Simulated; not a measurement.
# Hg2Lu2, PBE: a self-consistent calculation at fixed positions

Program: an electronic-structure code (development build), plane waves with its own PAW datasets. The cell is strained, with displaced atoms. It was generated, and needn't be a real material.

## Input

Lengths are in Å, energies in eV and positions fractional. Keys for the starting density, mixing and convergence are left out.

```yaml
crystal:
  lattice:
    - [3.645144, 0.002148, -3.63894]
    - [0.005694, 3.635098, 0.003546]
    - [3.643461, 0.00924, 3.637258]
  atoms:
    - { symbol: Hg, position: [0.993871, 0.019397, 0.020034] }
    - { symbol: Hg, position: [0.485465, 0.02549, 0.446443] }
    - { symbol: Lu, position: [0.057287, 0.405131, 0.472095] }
    - { symbol: Lu, position: [0.480921, 0.501199, 0.043668] }
kpoints:
  mp_grid: { grid: [4, 5, 4], shift: [0.5, 0.0, 0.5] }
magnetization:
  spin_polarized: false
scf:
  occupations: { method: fermi_dirac, width: 0.1061 }
  lower_state_search: "off"
hamiltonian:
  pseudopotentials: { kind: paw }
  xc: pbe
basis:
  ecutwfc: 420
```

## Result

- Free energy: -57092.1024 eV per cell, -14273.0256 eV per atom (its zero depends on the PAW datasets)
- Energy extrapolated to zero smearing: -57092.0503 eV per cell
- Valence electrons: 90
- k-points at the start of the run: 40
- Spin: not polarised

Electrons near each atom are the smooth valence density's integral over a sphere (radii in Å: Hg 1.40, Lu 1.40). The spheres may overlap, only waves up to 11 Å⁻¹ are summed, and the values aren't ionic charges.

| Atom | Electrons |
|---|---|
| Hg 1 | 18.75 |
| Hg 2 | 18.86 |
| Lu 3 | 22.95 |
| Lu 4 | 22.91 |

Long-wave Fourier components of the smooth valence density, as its integral over the cell times exp(-iG·r), in electrons:

| h k l | d, Å | Re | Im |
|---|---|---|---|
| 1 0 0 | 5.151 | -1.15 | -11.0 |
| 0 0 1 | 5.148 | 0.33 | -17.3 |
| 1 0 1 | 3.644 | -9.93 | 11.2 |
| 1 0 -1 | 3.638 | -5.58 | 1.26 |
| 0 1 0 | 3.635 | -6.15 | -14.6 |
| 0 1 1 | 2.974 | -4.35 | 11.5 |
| 1 1 0 | 2.971 | 0.35 | -2.27 |
| 1 -1 0 | 2.969 | 7.34 | 15.0 |
| 0 1 -1 | 2.964 | 0.66 | 8.37 |
| 1 1 1 | 2.578 | 50.5 | 4.31 |
| 2 0 0 | 2.575 | 48.0 | -3.76 |
| 0 0 2 | 2.574 | 46.6 | 1.25 |
| 1 -1 -1 | 2.574 | 41.9 | -5.80 |
| 1 -1 1 | 2.570 | 46.0 | -6.85 |

This state isn't known to be the ground state.
